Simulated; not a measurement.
# S2In2, LDA: a self-consistent calculation at fixed positions

Program: an electronic-structure code (development build), plane waves with its own PAW datasets. The cell is a known structure type with other elements put in, at an estimated volume. It was generated, and needn't be a real material.

## Input

Lengths are in Å, energies in eV and positions fractional. Keys for the starting density, mixing and convergence are left out.

```yaml
crystal:
  lattice:
    - [1.920187, 3.32586, 0.0]
    - [-1.920187, 3.32586, 0.0]
    - [0.0, -2.21724, 8.103189]
  atoms:
    - { symbol: S, position: [0.6165, 0.6165, 0.8495] }
    - { symbol: S, position: [0.8281, 0.8281, 0.4843] }
    - { symbol: In, position: [0.0, 0.0, 0.0] }
    - { symbol: In, position: [0.1114, 0.1114, 0.3342] }
kpoints:
  mp_grid: { grid: [6, 6, 3], shift: [0.5, 0.5, 0.0] }
magnetization:
  spin_polarized: false
scf:
  occupations: { method: fermi_dirac }
  lower_state_search: "off"
hamiltonian:
  pseudopotentials: { kind: paw }
  xc: lda
basis:
  ecutwfc: 420
```

## Result

- Free energy: -12655.4402 eV per cell, -3163.8600 eV per atom (its zero depends on the PAW datasets)
- Energy extrapolated to zero smearing: -12655.4401 eV per cell
- Valence electrons: 38
- k-points at the start of the run: 33
- Spin: not polarised

Electrons near each atom are the smooth valence density's integral over a sphere (radii in Å: S 1.32, In 1.40). The spheres may overlap, only waves up to 11 Å⁻¹ are summed, and the values aren't ionic charges.

| Atom | Electrons |
|---|---|
| S 1 | 5.26 |
| S 2 | 5.26 |
| In 3 | 11.56 |
| In 4 | 11.56 |

Long-wave Fourier components of the smooth valence density, as the integral over the cell of the density times exp(-iG·r), in electrons:

| h k l | d, Å | Re | Im |
|---|---|---|---|
| 0 0 1 | 8.103 | 3.64 | -6.36 |
| 0 0 2 | 4.052 | 7.23 | 12.4 |
| 1 0 0 | 3.295 | 13.6 | -0.48 |
| 0 1 0 | 3.295 | 13.6 | -0.48 |
| 1 1 -1 | 3.295 | 13.6 | 0.48 |
| 1 0 -1 | 3.208 | 8.00 | 8.42 |
| 0 1 -1 | 3.208 | 8.00 | 8.42 |
| 1 1 0 | 3.208 | 8.00 | -8.42 |
| 0 1 1 | 2.918 | -2.89 | -5.38 |
| 1 0 1 | 2.918 | -2.89 | -5.38 |
| 1 1 -2 | 2.918 | -2.89 | 5.38 |
| 0 1 -2 | 2.745 | 3.73 | 0.48 |
| 1 0 -2 | 2.745 | 3.73 | 0.48 |
| 1 1 1 | 2.745 | 3.73 | -0.48 |

This state isn't known to be the ground state.
